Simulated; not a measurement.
# O3PbTi, r2SCAN with spin-orbit coupling: a self-consistent calculation at fixed positions

Program: an electronic-structure code (development build), plane waves with its own PAW datasets. The cell is strained, with displaced atoms. It was generated, and needn't be a real material.

## Input

Lengths are in Å, energies in eV and positions fractional. Keys for the starting density, mixing and convergence are left out.

```yaml
crystal:
  lattice:
    - [3.80958583, 0.01157788, -0.03208444]
    - [0.01157788, 3.85797677, 0.0171838]
    - [-0.03398211, 0.01820016, 4.04847114]
  atoms:
    - { symbol: O, position: [0.46952776, 0.02138544, 0.61490491] }
    - { symbol: O, position: [0.02189852, 0.52339405, 0.61581005] }
    - { symbol: O, position: [0.48775822, 0.4819489, 0.12705108] }
    - { symbol: Pb, position: [0.00836309, 0.96739476, 0.99053984] }
    - { symbol: Ti, position: [0.48983418, 0.47774617, 0.5396216] }
kpoints:
  mp_grid: { grid: [5, 5, 5], shift: [0.5, 0.5, 0.5] }
magnetization:
  noncollinear: true
  spin_orbit: true
scf:
  occupations: { method: fermi_dirac }
hamiltonian:
  pseudopotentials: { kind: paw_fr }
  xc: r2scan
basis:
  ecutwfc: 500
```

## Result

- Free energy: -16100.6924 eV per cell, -3220.1385 eV per atom (its zero depends on the PAW datasets)
- Energy extrapolated to zero smearing: -16100.6924 eV per cell
- Valence electrons: 44
- k-points at the start of the run: 63
- Spin: spinor wavefunctions, with every site's spin moment under 0.01 μB

Electrons near each atom are the smooth valence density's integral over a sphere (radii in Å: O 0.95, Pb 1.40, Ti 1.40). The spheres may overlap, only waves up to 11 Å⁻¹ are summed, and the values aren't ionic charges.

| Atom | Electrons |
|---|---|
| O 1 | 5.82 |
| O 2 | 5.82 |
| O 3 | 5.82 |
| Pb 4 | 11.94 |
| Ti 5 | 12.84 |

Long-wave Fourier components of the smooth valence density, as the integral over the cell of the density times exp(-iG·r), in electrons:

| h k l | d, Å | Re | Im |
|---|---|---|---|
| 0 0 1 | 4.048 | -3.09 | 5.77 |
| 0 1 0 | 3.858 | -4.41 | 0.13 |
| 1 0 0 | 3.809 | -4.27 | -3.07 |
| 0 1 1 | 2.805 | 10.1 | 3.71 |
| 1 0 -1 | 2.798 | 9.65 | -0.92 |
| 0 1 -1 | 2.780 | 10.5 | 0.16 |
| 1 0 1 | 2.751 | 11.2 | 2.72 |
| 1 1 0 | 2.719 | 8.99 | 4.16 |
| 1 -1 0 | 2.702 | 9.03 | -3.72 |
| 1 -1 -1 | 2.267 | 6.56 | 5.49 |
| 1 1 -1 | 2.263 | 8.02 | 5.14 |
| 1 1 1 | 2.251 | 7.16 | -5.99 |
| 1 -1 1 | 2.229 | 8.13 | -5.58 |
| 0 0 2 | 2.024 | 9.23 | -11.2 |

This state isn't known to be the ground state.
